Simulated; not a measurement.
# CRh3B2, r2SCAN: a self-consistent calculation at fixed positions

Program: an electronic-structure code (development build), plane waves with its own PAW datasets. The cell is a known structure type with other elements put in, at an estimated volume. It was generated, and needn't be a real material.

## Input

Lengths are in Å, energies in eV and positions fractional. Keys for the starting density, mixing and convergence are left out.

```yaml
crystal:
  lattice:
    - [4.90355293, 0.0, 0.0]
    - [-2.45177647, 4.24660528, 0.0]
    - [0.0, 0.0, 2.80602732]
  atoms:
    - { symbol: C, position: [0.0, 0.0, 0.0] }
    - { symbol: Rh, position: [0.5, 0.0, 0.5] }
    - { symbol: Rh, position: [0.5, 0.5, 0.5] }
    - { symbol: Rh, position: [0.0, 0.5, 0.5] }
    - { symbol: B, position: [0.3333, 0.6667, 0.0] }
    - { symbol: B, position: [0.6666, 0.3333, 0.0] }
kpoints:
  mp_grid: { grid: [4, 4, 6], shift: [0.0, 0.0, 0.5] }
magnetization:
  spin_polarized: false
scf:
  occupations: { method: cold, width: 0.0227 }
  lower_state_search: "off"
hamiltonian:
  pseudopotentials: { kind: paw }
  xc: r2scan
basis:
  ecutwfc: 500
```

## Result

- Free energy: -19801.6924 eV per cell, -3300.2821 eV per atom (its zero depends on the PAW datasets)
- Energy extrapolated to zero smearing: -19801.6924 eV per cell
- Valence electrons: 61
- k-points at the start of the run: 21
- Spin: not polarised

Electrons near each atom are the smooth valence density's integral over a sphere (radii in Å: C 1.06, Rh 1.40, B 1.15). The spheres may overlap, only waves up to 11 Å⁻¹ are summed, and the values aren't ionic charges.

| Atom | Electrons |
|---|---|
| C 1 | 3.03 |
| Rh 2 | 17.46 |
| Rh 3 | 17.46 |
| Rh 4 | 17.46 |
| B 5 | 3.99 |
| B 6 | 3.99 |

Long-wave Fourier components of the smooth valence density, as its integral over the cell times exp(-iG·r), in electrons:

| h k l | d, Å | Re | Im |
|---|---|---|---|
| 0 1 0 | 4.247 | -12.4 | 0.00 |
| 1 0 0 | 4.247 | -12.4 | 0.00 |
| 1 -1 0 | 4.247 | -12.4 | 0.00 |
| 0 0 1 | 2.806 | -25.8 | 0.00 |
| 1 1 0 | 2.452 | -5.28 | 0.00 |
| 1 -2 0 | 2.452 | -5.28 | 0.00 |
| 2 -1 0 | 2.452 | -5.28 | 0.00 |
| 0 1 1 | 2.341 | 8.88 | 0.00 |
| 0 1 -1 | 2.341 | 8.88 | 0.00 |
| 1 0 1 | 2.341 | 8.88 | 0.00 |
| 1 0 -1 | 2.341 | 8.88 | 0.00 |
| 1 -1 1 | 2.341 | 8.88 | 0.00 |
| 1 -1 -1 | 2.341 | 8.88 | 0.00 |
| 0 2 0 | 2.123 | 22.5 | 0.00 |

This state isn't known to be the ground state.
